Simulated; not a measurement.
# Pb2Tl4Zr2Se8, r2SCAN: a self-consistent calculation at fixed positions

Program: an electronic-structure code (development build), plane waves with its own PAW datasets. The cell is a slab in vacuum. It was generated, and needn't be a real material.

## Input

Lengths are in Å, energies in eV and positions fractional. Keys for the starting density, mixing and convergence are left out.

```yaml
crystal:
  lattice:
    - [6.994462, 0.0, 0.0]
    - [2.678571, -8.564177, 0.0]
    - [0.0, 0.0, 23.88772325]
  atoms:
    - { symbol: Pb, position: [0.717285, 0.067362, 0.3822941] }
    - { symbol: Pb, position: [0.03088, 0.432297, 0.62194063] }
    - { symbol: Tl, position: [0.633985, 0.803652, 0.53577052] }
    - { symbol: Tl, position: [0.689316, 0.568409, 0.37979606] }
    - { symbol: Tl, position: [0.151247, 0.670211, 0.4582065] }
    - { symbol: Tl, position: [0.061081, 0.936826, 0.61767411] }
    - { symbol: Zr, position: [0.60656, 0.300106, 0.5374101] }
    - { symbol: Zr, position: [0.156726, 0.180487, 0.45956595] }
    - { symbol: Se, position: [0.879606, 0.457492, 0.49850178] }
    - { symbol: Se, position: [0.333274, 0.156665, 0.56453886] }
    - { symbol: Se, position: [0.887944, 0.052146, 0.4995278] }
    - { symbol: Se, position: [0.422405, 0.336265, 0.43375539] }
    - { symbol: Se, position: [0.342942, 0.596249, 0.56967846] }
    - { symbol: Se, position: [0.732478, 0.262279, 0.64416868] }
    - { symbol: Se, position: [0.409313, 0.924902, 0.42495766] }
    - { symbol: Se, position: [0.01416, 0.23624, 0.35583132] }
kpoints:
  mp_grid: { grid: [3, 2, 1], shift: [0.0, 0.5, 0.0] }
magnetization:
  spin_polarized: false
scf:
  occupations: { method: cold, width: 0.0323 }
  lower_state_search: "off"
hamiltonian:
  pseudopotentials: { kind: paw }
  xc: r2scan
efield:
  axis: 3
  dipole_correction: true
  amplitude: -0.247
basis:
  ecutwfc: 500
```

## Result

- Free energy: -121903.9150 eV per cell, -7618.9947 eV per atom (its zero depends on the PAW datasets)
- Energy extrapolated to zero smearing: -121903.9150 eV per cell
- Valence electrons: 232
- k-points at the start of the run: 3
- Spin: not polarised

Electrons near each atom are the smooth valence density's integral over a sphere (radii in Å: Pb 1.40, Tl 1.40, Zr 1.40, Se 1.40). The spheres may overlap, only waves up to 11 Å⁻¹ are summed, and the values aren't ionic charges.

| Atom | Electrons |
|---|---|
| Pb 1 | 11.81 |
| Pb 2 | 11.79 |
| Tl 3 | 11.17 |
| Tl 4 | 11.13 |
| Tl 5 | 11.17 |
| Tl 6 | 11.14 |
| Zr 7 | 9.79 |
| Zr 8 | 9.89 |
| Se 9 | 15.06 |
| Se 10 | 15.09 |
| Se 11 | 15.16 |
| Se 12 | 15.12 |
| Se 13 | 14.97 |
| Se 14 | 14.98 |
| Se 15 | 15.07 |
| Se 16 | 14.98 |

Long-wave Fourier components of the smooth valence density, as its integral over the cell times exp(-iG·r), in electrons:

| h k l | d, Å | Re | Im |
|---|---|---|---|
| 0 0 1 | 23.888 | -196 | -1.28 |
| 0 0 2 | 11.944 | 110 | 2.33 |
| 0 1 0 | 8.564 | 1.08 | -48.9 |
| 0 1 1 | 8.062 | -1.31 | 28.5 |
| 0 1 -1 | 8.062 | -0.73 | 43.5 |
| 0 0 3 | 7.963 | -21.5 | -2.74 |
| 0 1 2 | 6.960 | 1.62 | 3.73 |
| 0 1 -2 | 6.960 | -0.29 | -18.7 |
| 1 0 0 | 6.676 | 6.23 | 5.60 |
| 1 0 1 | 6.429 | 1.89 | 4.05 |
| 1 0 -1 | 6.429 | -3.53 | -4.45 |
| 1 1 0 | 6.246 | 12.3 | -14.2 |
| 1 1 1 | 6.043 | -18.8 | 20.8 |
| 1 1 -1 | 6.043 | 4.63 | -4.14 |

This state isn't known to be the ground state.
